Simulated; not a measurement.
# Cs2MoCl6, PBE: a self-consistent calculation at fixed positions

Program: an electronic-structure code (development build), plane waves with its own PAW datasets. The cell is a slab in vacuum. It was generated, and needn't be a real material.

## Input

Lengths are in Å, energies in eV and positions fractional. Keys for the starting density, mixing and convergence are left out.

```yaml
crystal:
  lattice:
    - [7.220088, 0.0, 0.0]
    - [3.589009, 6.260823, 0.0]
    - [0.0, 0.0, 21.4111423]
  atoms:
    - { symbol: Cs, position: [0.379521, 0.375583, 0.46299524] }
    - { symbol: Cs, position: [0.050285, 0.043316, 0.59907826] }
    - { symbol: Mo, position: [0.020252, 0.057179, 0.39698956], spin: 2.0 }
    - { symbol: Cl, position: [0.342212, 0.88518, 0.45473608] }
    - { symbol: Cl, position: [0.500104, 0.102513, 0.60273759] }
    - { symbol: Cl, position: [0.081255, 0.52913, 0.60301044] }
    - { symbol: Cl, position: [0.875607, 0.375476, 0.45726191] }
    - { symbol: Cl, position: [0.523295, 0.547733, 0.60112243] }
    - { symbol: Cl, position: [0.888999, 0.892224, 0.45722331] }
kpoints:
  mp_grid: { grid: [3, 3, 1], shift: [0.5, 0.5, 0.0] }
magnetization:
  spin_polarized: true
scf:
  occupations: { method: fermi_dirac }
hamiltonian:
  pseudopotentials: { kind: paw }
  xc: pbe
efield:
  axis: 3
  dipole_correction: true
  amplitude: 0.112
basis:
  ecutwfc: 420
```

## Result

- Free energy: -22780.4522 eV per cell, -2531.1614 eV per atom (its zero depends on the PAW datasets)
- Energy extrapolated to zero smearing: -22780.3664 eV per cell
- Valence electrons: 74
- k-points at the start of the run: 5
- Spin: collinear
- Total spin moment of the cell: about 2.0 μB

Electrons near each atom are the smooth valence density's integral over a sphere (radii in Å: Cs 1.40, Mo 1.40, Cl 1.28). The spheres may overlap, only waves up to 11 Å⁻¹ are summed, and the values aren't ionic charges. The spin moments are the program's own, from other spheres that don't overlap.

| Atom | Electrons | Spin moment, μB |
|---|---|---|
| Cs 1 | 6.68 | 0.01 |
| Cs 2 | 6.68 | 0.00 |
| Mo 3 | 12.51 | 1.94 |
| Cl 4 | 6.20 | 0.04 |
| Cl 5 | 6.02 | -0.46 |
| Cl 6 | 6.01 | -0.48 |
| Cl 7 | 6.19 | 0.05 |
| Cl 8 | 6.02 | -0.45 |
| Cl 9 | 6.25 | 0.05 |

Long-wave Fourier components of the smooth valence density, as the integral over the cell of the density times exp(-iG·r), in electrons:

| h k l | d, Å | Re | Im |
|---|---|---|---|
| 0 0 1 | 21.411 | -63.3 | 1.78 |
| 0 0 2 | 10.706 | 36.2 | -0.36 |
| 0 0 3 | 7.137 | -5.19 | -5.24 |
| 1 0 0 | 6.264 | 11.9 | -7.10 |
| 0 1 0 | 6.261 | 10.7 | -7.79 |
| 1 1 0 | 6.246 | 14.1 | -3.77 |
| 1 0 1 | 6.012 | -8.28 | -1.85 |
| 1 0 -1 | 6.012 | -10.8 | 13.6 |
| 0 1 1 | 6.009 | -9.50 | -0.95 |
| 0 1 -1 | 6.009 | -7.45 | 13.7 |
| 1 1 1 | 5.996 | -15.9 | -3.19 |
| 1 1 -1 | 5.996 | -7.21 | 9.02 |
| 1 0 2 | 5.406 | 1.86 | 9.23 |
| 1 0 -2 | 5.406 | 5.51 | -14.8 |

This state isn't known to be the ground state.
